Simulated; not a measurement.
# Ga6Ti3, a composed functional: a self-consistent calculation at fixed positions

Program: an electronic-structure code (development build), plane waves with its own PAW datasets. The cell is a crystal's, with a point defect. It was generated, and needn't be a real material.

## Input

Lengths are in Å, energies in eV and positions fractional. Keys for the starting density, mixing and convergence are left out.

```yaml
crystal:
  lattice:
    - [6.44894, 0.078206, 0.008901]
    - [0.078206, 6.37916, -0.032696]
    - [0.00568, -0.020864, 4.099465]
  atoms:
    - { symbol: Ga, position: [0.997933, 0.005274, 0.014518] }
    - { symbol: Ga, position: [0.496393, 0.501299, 0.495088] }
    - { symbol: Ga, position: [0.188602, 0.394315, 0.00031] }
    - { symbol: Ga, position: [0.614223, 0.185794, 0.983936] }
    - { symbol: Ga, position: [0.813768, 0.607286, 0.006743] }
    - { symbol: Ga, position: [0.387261, 0.815656, 0.016878] }
    - { symbol: Ti, position: [0.309387, 0.130281, 0.50865] }
    - { symbol: Ti, position: [0.87502, 0.319033, 0.49938] }
    - { symbol: Ti, position: [0.12948, 0.679295, 0.49626] }
kpoints:
  mp_grid: { grid: [3, 3, 5], shift: [0.0, 0.5, 0.0] }
magnetization:
  spin_polarized: false
scf:
  occupations: { method: fermi_dirac }
  lower_state_search: "off"
hamiltonian:
  pseudopotentials: { kind: paw }
  xc: { exchange: b88, correlation: lyp }
basis:
  ecutwfc: 420
```

## Result

- Free energy: -30276.4739 eV per cell, -3364.0527 eV per atom (its zero depends on the PAW datasets)
- Energy extrapolated to zero smearing: -30276.3749 eV per cell
- Valence electrons: 114
- k-points at the start of the run: 23
- Spin: not polarised

Electrons near each atom are the smooth valence density's integral over a sphere (radii in Å: Ga 1.40, Ti 1.40). The spheres may overlap, only waves up to 11 Å⁻¹ are summed, and the values aren't ionic charges.

| Atom | Electrons |
|---|---|
| Ga 1 | 12.04 |
| Ga 2 | 12.09 |
| Ga 3 | 12.19 |
| Ga 4 | 12.07 |
| Ga 5 | 12.02 |
| Ga 6 | 12.04 |
| Ti 7 | 10.78 |
| Ti 8 | 10.85 |
| Ti 9 | 10.86 |

Long-wave Fourier components of the smooth valence density, as its integral over the cell times exp(-iG·r), in electrons:

| h k l | d, Å | Re | Im |
|---|---|---|---|
| 1 0 0 | 6.447 | 2.08 | -10.1 |
| 0 1 0 | 6.378 | -10.9 | -7.98 |
| 1 1 0 | 4.590 | 7.14 | -3.45 |
| 1 -1 0 | 4.480 | -5.63 | -7.23 |
| 0 0 1 | 4.099 | 14.8 | -1.56 |
| 0 1 -1 | 3.465 | 10.8 | 5.44 |
| 1 0 1 | 3.464 | 3.29 | 6.98 |
| 1 0 -1 | 3.455 | 4.62 | 9.06 |
| 0 1 1 | 3.432 | 15.8 | 5.65 |
| 2 0 0 | 3.224 | 2.05 | 6.01 |
| 0 2 0 | 3.189 | 0.03 | -8.38 |
| 1 1 -1 | 3.066 | -7.22 | 3.91 |
| 1 1 1 | 3.050 | -10.6 | 1.45 |
| 1 -1 1 | 3.038 | 0.12 | 5.62 |

This state isn't known to be the ground state.
